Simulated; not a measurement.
# Ta2Ge2, PBE: a self-consistent calculation at fixed positions

Program: an electronic-structure code (development build), plane waves with its own PAW datasets. The cell is a known structure type with other elements put in, then strained and with its atoms displaced. It was generated, and needn't be a real material.

## Input

Lengths are in Å, energies in eV and positions fractional. Keys for the starting density, mixing and convergence are left out.

```yaml
crystal:
  lattice:
    - [4.277671, 0.001235, 0.000154]
    - [0.001235, 4.271943, -0.00014]
    - [0.000132, -0.000119, 3.659193]
  atoms:
    - { symbol: Ta, position: [0.488155, 0.509386, 0.952228] }
    - { symbol: Ge, position: [0.109206, 0.50164, 0.507413] }
    - { symbol: Ge, position: [0.435073, 0.994996, 0.554349] }
    - { symbol: Ta, position: [0.982414, 0.010448, 0.035031] }
kpoints:
  mp_grid: { grid: [4, 4, 5], shift: [0.0, 0.0, 0.0] }
magnetization:
  spin_polarized: false
scf:
  occupations: { method: fermi_dirac }
  lower_state_search: "off"
hamiltonian:
  pseudopotentials: { kind: paw }
  xc: pbe
basis:
  ecutwfc: 420
```

## Result

- Free energy: -28452.3914 eV per cell, -7113.0979 eV per atom (its zero depends on the PAW datasets)
- Energy extrapolated to zero smearing: -28452.3365 eV per cell
- Valence electrons: 54
- k-points at the start of the run: 42
- Spin: not polarised

Electrons near each atom are the smooth valence density's integral over a sphere (radii in Å: Ta 1.40, Ge 1.40). The spheres may overlap, only waves up to 11 Å⁻¹ are summed, and the values aren't ionic charges.

| Atom | Electrons |
|---|---|
| Ta 1 | 11.53 |
| Ge 2 | 13.63 |
| Ge 3 | 13.51 |
| Ta 4 | 11.19 |

Long-wave Fourier components of the smooth valence density, as its integral over the cell times exp(-iG·r), in electrons:

| h k l | d, Å | Re | Im |
|---|---|---|---|
| 1 0 0 | 4.278 | -1.73 | -11.5 |
| 0 1 0 | 4.272 | -0.04 | 0.42 |
| 0 0 1 | 3.659 | -5.22 | 4.77 |
| 1 1 0 | 3.024 | -3.06 | 2.53 |
| 1 -1 0 | 3.022 | -3.59 | 4.61 |
| 1 0 1 | 2.781 | 2.76 | 3.86 |
| 1 0 -1 | 2.780 | -0.89 | 15.1 |
| 0 1 -1 | 2.779 | 0.94 | 0.01 |
| 0 1 1 | 2.779 | 0.33 | -0.84 |
| 1 1 1 | 2.331 | 22.9 | -4.10 |
| 1 1 -1 | 2.331 | 21.2 | 0.68 |
| 1 -1 1 | 2.330 | 22.9 | -3.41 |
| 1 -1 -1 | 2.330 | 21.6 | 1.54 |
| 2 0 0 | 2.139 | 14.3 | -0.51 |

This state isn't known to be the ground state.
